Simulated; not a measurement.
# S4CrNb2, HSE06: a self-consistent calculation at fixed positions

Program: an electronic-structure code (development build), plane waves with its own PAW datasets. The cell is a known structure type with other elements put in, then strained and with its atoms displaced. It was generated, and needn't be a real material.

## Input

Lengths are in Å, energies in eV and positions fractional. Keys for the starting density, mixing and convergence are left out.

```yaml
crystal:
  lattice:
    - [0.01564, 3.264464, 0.004974]
    - [3.7861, -1.606524, 5.154652]
    - [2.918931, 0.00581, -5.168798]
  atoms:
    - { symbol: S, position: [0.646335, 0.273841, 0.979168] }
    - { symbol: S, position: [0.360845, 0.726353, 0.025814] }
    - { symbol: Cr, position: [0.996002, 0.006919, 0.004666] }
    - { symbol: S, position: [0.907017, 0.798762, 0.550438] }
    - { symbol: S, position: [0.107759, 0.204039, 0.443724] }
    - { symbol: Nb, position: [0.232681, 0.513233, 0.312899] }
    - { symbol: Nb, position: [0.761098, 0.482613, 0.671088] }
kpoints:
  mp_grid: { grid: [4, 2, 2], shift: [0, 0, 0] }
magnetization:
  spin_polarized: false
scf:
  occupations: { method: fermi_dirac }
hamiltonian:
  pseudopotentials: { kind: paw }
  xc: hse06
basis:
  ecutwfc: 420
```

## Result

The hybrid ran on the mesh above. Its free energy and density were then corrected to a 6×3×4 mesh, by adding the change that a PBE run showed between the two meshes.

- Free energy: -16101.3614 eV per cell, -2300.1945 eV per atom (its zero depends on the PAW datasets)
- Valence electrons: 64
- k-points at the start of the run: 12
- Spin: not polarised

Electrons near each atom are the smooth valence density's integral over a sphere (radii in Å: S 1.32, Cr 1.40, Nb 1.40). The spheres may overlap, only waves up to 11 Å⁻¹ are summed, and the values aren't ionic charges.

| Atom | Electrons |
|---|---|
| S 1 | 5.57 |
| S 2 | 5.51 |
| Cr 3 | 13.46 |
| S 4 | 5.63 |
| S 5 | 5.70 |
| Nb 6 | 11.71 |
| Nb 7 | 11.66 |

Long-wave Fourier components of the smooth valence density, as its integral over the cell times exp(-iG·r), in electrons:

| h k l | d, Å | Re | Im |
|---|---|---|---|
| 0 1 0 | 5.839 | -7.49 | -0.83 |
| 0 0 1 | 5.414 | 3.51 | -1.13 |
| 0 1 -1 | 5.164 | 16.7 | -0.49 |
| 0 1 1 | 3.345 | 14.2 | -0.26 |
| 0 2 -1 | 3.169 | 6.35 | -0.75 |
| 1 0 0 | 3.152 | 12.0 | 0.14 |
| 1 -1 0 | 3.136 | 7.58 | 0.58 |
| 0 1 -2 | 2.963 | 14.3 | -0.65 |
| 0 2 0 | 2.920 | 13.0 | -0.39 |
| 1 -1 1 | 2.861 | 16.1 | 1.22 |
| 1 0 -1 | 2.857 | 14.9 | 0.37 |
| 0 0 2 | 2.707 | 8.77 | -1.27 |
| 1 0 1 | 2.607 | -8.87 | -0.58 |
| 1 -1 -1 | 2.587 | -7.32 | 1.46 |

This state isn't known to be the ground state.
